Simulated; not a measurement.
# Na3Mg2Sn2, PBE: a self-consistent calculation at fixed positions

Program: an electronic-structure code (development build), plane waves with its own PAW datasets. The cell is a crystal's, with a point defect. It was generated, and needn't be a real material.

## Input

Lengths are in Å, energies in eV and positions fractional. Keys for the starting density, mixing and convergence are left out.

```yaml
crystal:
  lattice:
    - [4.945803, -0.002653, 0.001079]
    - [-2.4752, 4.312018, -0.007474]
    - [0.002158, -0.01601, 9.860657]
  atoms:
    - { symbol: Na, position: [0.335578, 0.646515, 0.594968] }
    - { symbol: Na, position: [0.300103, 0.673409, 0.914306] }
    - { symbol: Na, position: [0.680171, 0.37394, 0.427281] }
    - { symbol: Mg, position: [0.950873, 0.992601, 0.242526] }
    - { symbol: Mg, position: [0.026718, 0.009296, 0.751984] }
    - { symbol: Sn, position: [0.310637, 0.66203, 0.238073] }
    - { symbol: Sn, position: [0.674776, 0.34124, 0.742277] }
kpoints:
  mp_grid: { grid: [4, 4, 2], shift: [0.0, 0.5, 0.5] }
magnetization:
  spin_polarized: false
scf:
  occupations: { method: fermi_dirac }
  lower_state_search: "off"
hamiltonian:
  pseudopotentials: { kind: paw }
  xc: pbe
basis:
  ecutwfc: 420
```

## Result

- Free energy: -20355.6555 eV per cell, -2907.9508 eV per atom (its zero depends on the PAW datasets)
- Energy extrapolated to zero smearing: -20355.5800 eV per cell
- Valence electrons: 75
- k-points at the start of the run: 16
- Spin: not polarised

Electrons near each atom are the smooth valence density's integral over a sphere (radii in Å: Na 1.40, Mg 1.40, Sn 1.40). The spheres may overlap, only waves up to 11 Å⁻¹ are summed, and the values aren't ionic charges.

| Atom | Electrons |
|---|---|
| Na 1 | 8.32 |
| Na 2 | 8.27 |
| Na 3 | 8.29 |
| Mg 4 | 8.86 |
| Mg 5 | 8.91 |
| Sn 6 | 12.26 |
| Sn 7 | 12.33 |

Long-wave Fourier components of the smooth valence density, as its integral over the cell times exp(-iG·r), in electrons:

| h k l | d, Å | Re | Im |
|---|---|---|---|
| 0 0 1 | 9.861 | -6.54 | 5.48 |
| 0 0 2 | 4.930 | -27.9 | 2.39 |
| 0 1 0 | 4.311 | -8.43 | 7.23 |
| 1 -1 0 | 4.292 | -6.38 | 5.76 |
| 1 0 0 | 4.288 | -2.43 | -5.98 |
| 0 1 -1 | 3.954 | -3.17 | 8.59 |
| 0 1 1 | 3.945 | 14.5 | 4.31 |
| 1 -1 1 | 3.938 | 10.5 | 4.21 |
| 1 0 -1 | 3.934 | 8.74 | -5.25 |
| 1 -1 -1 | 3.933 | -9.71 | 7.99 |
| 1 0 1 | 3.930 | -0.16 | -10.2 |
| 0 0 3 | 3.287 | -2.09 | 6.54 |
| 0 1 -2 | 3.250 | -15.3 | 4.02 |
| 1 -1 2 | 3.240 | -2.39 | -2.77 |

This state isn't known to be the ground state.
